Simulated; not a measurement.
# Li2Zn2P2, r2SCAN: a self-consistent calculation at fixed positions

Program: an electronic-structure code (development build), plane waves with its own PAW datasets. The cell is strained, with displaced atoms. It was generated, and needn't be a real material.

## Input

Lengths are in Å, energies in eV and positions fractional. Keys for the starting density, mixing and convergence are left out.

```yaml
crystal:
  lattice:
    - [-2.93521, 5.658343, 2.86651]
    - [2.901242, -0.025893, 2.884327]
    - [2.89198, 2.815873, -0.016632]
  atoms:
    - { symbol: Li, position: [0.356533, 0.177669, 0.701064] }
    - { symbol: Li, position: [0.859181, 0.6236, 0.761216] }
    - { symbol: Zn, position: [0.114373, 0.378349, 0.261145] }
    - { symbol: Zn, position: [0.597347, 0.810033, 0.29379] }
    - { symbol: P, position: [0.966277, 0.9395, 0.039619] }
    - { symbol: P, position: [0.489529, 0.540466, 0.977767] }
kpoints:
  mp_grid: { grid: [3, 5, 5], shift: [0.5, 0.5, 0.5] }
magnetization:
  spin_polarized: false
scf:
  occupations: { method: methfessel_paxton, width: 0.2779 }
  lower_state_search: "off"
hamiltonian:
  pseudopotentials: { kind: paw }
  xc: r2scan
basis:
  ecutwfc: 500
```

## Result

- Free energy: -8583.3527 eV per cell, -1430.5588 eV per atom (its zero depends on the PAW datasets)
- Energy extrapolated to zero smearing: -8583.3527 eV per cell
- Valence electrons: 40
- k-points at the start of the run: 38
- Spin: not polarised

Electrons near each atom are the smooth valence density's integral over a sphere (radii in Å: Li 1.40, Zn 1.40, P 1.39). The spheres may overlap, only waves up to 11 Å⁻¹ are summed, and the values aren't ionic charges.

| Atom | Electrons |
|---|---|
| Li 1 | 2.96 |
| Li 2 | 3.02 |
| Zn 3 | 11.26 |
| Zn 4 | 11.47 |
| P 5 | 4.65 |
| P 6 | 4.74 |

Long-wave Fourier components of the smooth valence density, as the integral over the cell of the density times exp(-iG·r), in electrons:

| h k l | d, Å | Re | Im |
|---|---|---|---|
| 1 0 0 | 6.642 | -0.74 | -0.34 |
| 0 1 0 | 3.487 | -3.84 | 3.31 |
| 0 1 1 | 3.479 | 1.31 | 2.15 |
| 1 0 1 | 3.427 | 1.02 | -0.57 |
| 1 -1 0 | 3.335 | 6.71 | 14.1 |
| 2 0 0 | 3.321 | 7.67 | -12.1 |
| 0 0 1 | 3.321 | 0.92 | -13.8 |
| 1 1 1 | 3.295 | 2.08 | 14.0 |
| 1 -1 -1 | 2.905 | -16.7 | -1.74 |
| 1 1 0 | 2.888 | -15.7 | -4.08 |
| 2 0 1 | 2.829 | -16.5 | -1.55 |
| 1 0 -1 | 2.658 | 2.48 | -0.04 |
| 2 -1 0 | 2.645 | -1.41 | 0.10 |
| 2 1 1 | 2.609 | 2.65 | -1.17 |

This state isn't known to be the ground state.
